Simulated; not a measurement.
# BeK4As2, PBE: a self-consistent calculation at fixed positions

Program: an electronic-structure code (development build), plane waves with its own PAW datasets. The cell is strained, with displaced atoms. It was generated, and needn't be a real material.

## Input

Lengths are in Å, energies in eV and positions fractional. Keys for the starting density, mixing and convergence are left out.

```yaml
crystal:
  lattice:
    - [2.89335, 4.921426, 0.036376]
    - [-2.803277, 4.869422, 0.037221]
    - [-0.031304, -3.199285, 8.67204]
  atoms:
    - { symbol: Be, position: [0.996972, 0.974948, 0.981622] }
    - { symbol: K, position: [0.401797, 0.347458, 0.112858] }
    - { symbol: K, position: [0.630214, 0.630667, 0.856173] }
    - { symbol: As, position: [0.085399, 0.087538, 0.237411] }
    - { symbol: As, position: [0.906116, 0.907905, 0.75105] }
    - { symbol: K, position: [0.212813, 0.207206, 0.63322] }
    - { symbol: K, position: [0.722386, 0.863656, 0.342345] }
kpoints:
  mp_grid: { grid: [4, 4, 2], shift: [0.0, 0.5, 0.5] }
magnetization:
  spin_polarized: false
scf:
  occupations: { method: fermi_dirac }
  lower_state_search: "off"
hamiltonian:
  pseudopotentials: { kind: paw }
  xc: pbe
basis:
  ecutwfc: 420
```

## Result

- Free energy: -15958.7285 eV per cell, -2279.8184 eV per atom (its zero depends on the PAW datasets)
- Energy extrapolated to zero smearing: -15958.7282 eV per cell
- Valence electrons: 68
- k-points at the start of the run: 16
- Spin: not polarised

Electrons near each atom are the smooth valence density's integral over a sphere (radii in Å: Be 1.31, K 1.40, As 1.40). The spheres may overlap, only waves up to 11 Å⁻¹ are summed, and the values aren't ionic charges.

| Atom | Electrons |
|---|---|
| Be 1 | 1.99 |
| K 2 | 7.84 |
| K 3 | 7.85 |
| As 4 | 14.01 |
| As 5 | 14.13 |
| K 6 | 7.83 |
| K 7 | 7.85 |

Long-wave Fourier components of the smooth valence density, as its integral over the cell times exp(-iG·r), in electrons:

| h k l | d, Å | Re | Im |
|---|---|---|---|
| 0 0 1 | 8.696 | 4.28 | 0.53 |
| 1 0 0 | 4.882 | 13.3 | 1.73 |
| 0 1 0 | 4.808 | 20.7 | -1.48 |
| 1 1 -1 | 4.798 | 16.7 | 1.32 |
| 1 0 -1 | 4.628 | 4.24 | -1.49 |
| 1 1 0 | 4.605 | -0.07 | 0.90 |
| 0 1 -1 | 4.562 | 4.64 | 3.51 |
| 0 0 2 | 4.348 | -27.6 | -2.15 |
| 1 0 1 | 3.963 | -14.0 | 2.09 |
| 0 1 1 | 3.924 | -18.0 | -3.12 |
| 1 1 -2 | 3.887 | -10.8 | 1.42 |
| 1 1 1 | 3.596 | -0.30 | -0.15 |
| 1 0 -2 | 3.583 | 1.63 | -1.12 |
| 0 1 -2 | 3.552 | 0.05 | -3.32 |

This state isn't known to be the ground state.
